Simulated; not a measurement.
# Hg2F3, a composed functional: a self-consistent calculation at fixed positions

Program: an electronic-structure code (development build), plane waves with its own PAW datasets. The cell is a crystal's, with a point defect. It was generated, and needn't be a real material.

## Input

Lengths are in Å, energies in eV and positions fractional. Keys for the starting density, mixing and convergence are left out.

```yaml
crystal:
  lattice:
    - [-2.672848, 5.333883, 2.708705]
    - [2.665687, -0.000354, 2.702252]
    - [2.656452, 2.654303, 0.00888]
  atoms:
    - { symbol: Hg, position: [0.00291, 0.994752, 0.991244] }
    - { symbol: Hg, position: [0.493681, 0.46006, 0.004766] }
    - { symbol: F, position: [0.108589, 0.330552, 0.295786] }
    - { symbol: F, position: [0.370203, 0.064328, 0.786098] }
    - { symbol: F, position: [0.894915, 0.666957, 0.713006] }
kpoints:
  mp_grid: { grid: [2, 3, 4], shift: [0, 0, 0] }
magnetization:
  spin_polarized: false
scf:
  occupations: { method: fermi_dirac }
hamiltonian:
  pseudopotentials: { kind: paw }
  xc:
    exchange: pbe
    correlation: pbe
    exx: { coeff: 0.11, omega: 0.206 }
basis:
  ecutwfc: 420
```

## Result

The hybrid ran on the mesh above. Its free energy and density were then corrected to a 3×6×6 mesh, by adding the change that a PBE run showed between the two meshes.

- Free energy: -30051.0410 eV per cell, -6010.2082 eV per atom (its zero depends on the PAW datasets)
- Valence electrons: 61
- k-points at the start of the run: 14
- Spin: not polarised

Electrons near each atom are the smooth valence density's integral over a sphere (radii in Å: Hg 1.40, F 0.96). The spheres may overlap, only waves up to 11 Å⁻¹ are summed, and the values aren't ionic charges.

| Atom | Electrons |
|---|---|
| Hg 1 | 18.52 |
| Hg 2 | 18.43 |
| F 3 | 6.74 |
| F 4 | 6.71 |
| F 5 | 6.71 |

Long-wave Fourier components of the smooth valence density, as its integral over the cell times exp(-iG·r), in electrons:

| h k l | d, Å | Re | Im |
|---|---|---|---|
| 1 0 0 | 6.191 | 5.83 | -5.94 |
| 0 1 0 | 3.247 | 0.00 | -5.15 |
| 0 1 1 | 3.214 | -4.51 | 2.98 |
| 1 0 1 | 3.205 | -5.96 | -3.98 |
| 2 0 0 | 3.095 | 27.8 | 5.98 |
| 1 -1 0 | 3.090 | 25.1 | -8.58 |
| 1 1 1 | 3.090 | 24.8 | -1.21 |
| 0 0 1 | 3.076 | 23.9 | 5.76 |
| 1 1 0 | 2.699 | 8.03 | 1.39 |
| 1 -1 -1 | 2.663 | 7.01 | -2.69 |
| 2 0 1 | 2.661 | 7.24 | 2.09 |
| 2 1 1 | 2.463 | 1.43 | -0.11 |
| 1 0 -1 | 2.453 | -0.23 | 1.05 |
| 2 -1 0 | 2.449 | 5.05 | 5.17 |

This state isn't known to be the ground state.
